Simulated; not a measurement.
# Ce2O8Pt6, r2SCAN: a self-consistent calculation at fixed positions

Program: an electronic-structure code (development build), plane waves with its own PAW datasets. The cell is a known structure type with other elements put in, then strained and with its atoms displaced. It was generated, and needn't be a real material.

## Input

Lengths are in Å, energies in eV and positions fractional. Keys for the starting density, mixing and convergence are left out.

```yaml
crystal:
  lattice:
    - [6.006777, 0.001271, -0.000519]
    - [0.001271, 6.003183, -0.001955]
    - [-0.000519, -0.001955, 6.004081]
  atoms:
    - { symbol: Ce, position: [0.99681, 0.003108, 0.996182] }
    - { symbol: Ce, position: [0.495289, 0.50131, 0.498173] }
    - { symbol: O, position: [0.247959, 0.251125, 0.255175] }
    - { symbol: O, position: [0.244878, 0.747825, 0.750238] }
    - { symbol: O, position: [0.749553, 0.744981, 0.248283] }
    - { symbol: O, position: [0.754096, 0.248763, 0.758047] }
    - { symbol: O, position: [0.751317, 0.758508, 0.750314] }
    - { symbol: O, position: [0.746701, 0.250369, 0.255171] }
    - { symbol: O, position: [0.249335, 0.249112, 0.740013] }
    - { symbol: O, position: [0.250841, 0.747594, 0.244113] }
    - { symbol: Pt, position: [0.252312, 0.999117, 0.506629] }
    - { symbol: Pt, position: [0.501394, 0.739141, 0.998669] }
    - { symbol: Pt, position: [0.751578, 0.997389, 0.50417] }
    - { symbol: Pt, position: [0.497351, 0.257614, 0.996203] }
    - { symbol: Pt, position: [0.004556, 0.493207, 0.744182] }
    - { symbol: Pt, position: [0.999058, 0.503941, 0.255204] }
kpoints:
  mp_grid: { grid: [3, 3, 3], shift: [0.5, 0.5, 0.5] }
magnetization:
  spin_polarized: false
scf:
  occupations: { method: fermi_dirac }
  lower_state_search: standard
hamiltonian:
  pseudopotentials: { kind: paw }
  xc: r2scan
basis:
  ecutwfc: 500
```

## Result

- Free energy: -92948.2147 eV per cell, -5809.2634 eV per atom (its zero depends on the PAW datasets)
- Energy extrapolated to zero smearing: -92947.9389 eV per cell
- Valence electrons: 180
- k-points at the start of the run: 14
- Spin: not polarised

Electrons near each atom are the smooth valence density's integral over a sphere (radii in Å: Ce 1.40, O 0.95, Pt 1.40). The spheres may overlap, only waves up to 11 Å⁻¹ are summed, and the values aren't ionic charges.

| Atom | Electrons |
|---|---|
| Ce 1 | 9.17 |
| Ce 2 | 9.18 |
| O 3 | 5.66 |
| O 4 | 5.68 |
| O 5 | 5.67 |
| O 6 | 5.68 |
| O 7 | 5.67 |
| O 8 | 5.65 |
| O 9 | 5.70 |
| O 10 | 5.67 |
| Pt 11 | 17.05 |
| Pt 12 | 17.03 |
| Pt 13 | 17.03 |
| Pt 14 | 17.00 |
| Pt 15 | 17.05 |
| Pt 16 | 17.04 |

Long-wave Fourier components of the smooth valence density, as its integral over the cell times exp(-iG·r), in electrons:

| h k l | d, Å | Re | Im |
|---|---|---|---|
| 1 0 0 | 6.007 | 0.22 | -0.56 |
| 0 0 1 | 6.004 | -1.21 | 1.66 |
| 0 1 0 | 6.003 | -1.82 | -0.08 |
| 1 1 0 | 4.247 | -12.5 | 0.60 |
| 1 0 -1 | 4.247 | -15.1 | 0.45 |
| 0 1 -1 | 4.247 | -15.3 | -1.59 |
| 1 0 1 | 4.246 | -13.7 | 0.95 |
| 1 -1 0 | 4.245 | -11.5 | 1.34 |
| 0 1 1 | 4.244 | -13.1 | 1.88 |
| 1 1 -1 | 3.468 | 2.84 | -0.20 |
| 1 -1 1 | 3.467 | 0.62 | 0.10 |
| 1 1 1 | 3.466 | 2.76 | -0.03 |
| 1 -1 -1 | 3.466 | 3.03 | -0.13 |
| 2 0 0 | 3.003 | -3.83 | 0.38 |

This state isn't known to be the ground state.
